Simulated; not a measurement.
# KZn4C3, a composed functional: a self-consistent calculation at fixed positions

Program: an electronic-structure code (development build), plane waves with its own PAW datasets. The cell is a known structure type with other elements put in, at an estimated volume, with no exact symmetry. It was generated, and needn't be a real material.

## Input

Lengths are in Å, energies in eV and positions fractional. Keys for the starting density, mixing and convergence are left out.

```yaml
crystal:
  lattice:
    - [3.72488184, 0.00282376, -0.02018841]
    - [-1.8599955, 3.24704463, 0.00228514]
    - [-0.05849513, -2.19103313, 10.62296737]
  atoms:
    - { symbol: K, position: [0.435695, 0.969092, 0.496772] }
    - { symbol: Zn, position: [0.288219, 0.600583, 0.919091] }
    - { symbol: Zn, position: [0.669897, 0.370357, 0.084541] }
    - { symbol: Zn, position: [0.06789, 0.10601, 0.250173] }
    - { symbol: Zn, position: [0.906255, 0.774987, 0.734027] }
    - { symbol: C, position: [0.261591, 0.504405, 0.71716] }
    - { symbol: C, position: [0.723031, 0.525884, 0.297291] }
    - { symbol: C, position: [0.029035, 0.033119, 0.987504] }
kpoints:
  mp_grid: { grid: [6, 6, 2], shift: [0.5, 0.5, 0.0] }
magnetization:
  spin_polarized: false
scf:
  occupations: { method: fermi_dirac }
  lower_state_search: "off"
hamiltonian:
  pseudopotentials: { kind: paw }
  xc: { exchange: r2scan, correlation: pbesol }
basis:
  ecutwfc: 500
```

## Result

- Free energy: -15618.0954 eV per cell, -1952.2619 eV per atom (its zero depends on the PAW datasets)
- Energy extrapolated to zero smearing: -15618.0252 eV per cell
- Valence electrons: 69
- k-points at the start of the run: 36
- Spin: not polarised

Electrons near each atom are the smooth valence density's integral over a sphere (radii in Å: K 1.40, Zn 1.40, C 1.06). The spheres may overlap, only waves up to 11 Å⁻¹ are summed, and the values aren't ionic charges.

| Atom | Electrons |
|---|---|
| K 1 | 7.89 |
| Zn 2 | 11.42 |
| Zn 3 | 11.28 |
| Zn 4 | 11.39 |
| Zn 5 | 11.45 |
| C 6 | 3.51 |
| C 7 | 3.47 |
| C 8 | 3.48 |

Long-wave Fourier components of the smooth valence density, as its integral over the cell times exp(-iG·r), in electrons:

| h k l | d, Å | Re | Im |
|---|---|---|---|
| 0 0 1 | 10.617 | 12.4 | -0.06 |
| 0 0 2 | 5.309 | -5.75 | -0.92 |
| 0 0 3 | 3.539 | 3.91 | 0.17 |
| 0 1 -1 | 3.233 | 6.27 | 2.39 |
| 1 -1 0 | 3.215 | 6.57 | -5.52 |
| 1 0 0 | 3.213 | 5.77 | -2.21 |
| 0 1 0 | 3.180 | -2.15 | 3.01 |
| 1 0 -1 | 3.176 | -3.03 | -0.77 |
| 1 -1 1 | 3.161 | -2.84 | -1.35 |
| 0 1 -2 | 3.013 | 5.16 | -2.44 |
| 1 -1 -1 | 3.000 | 5.64 | 4.94 |
| 1 0 1 | 2.984 | 5.22 | 0.96 |
| 1 0 -2 | 2.897 | -31.1 | -4.35 |
| 0 1 1 | 2.888 | -30.5 | -8.86 |

This state isn't known to be the ground state.
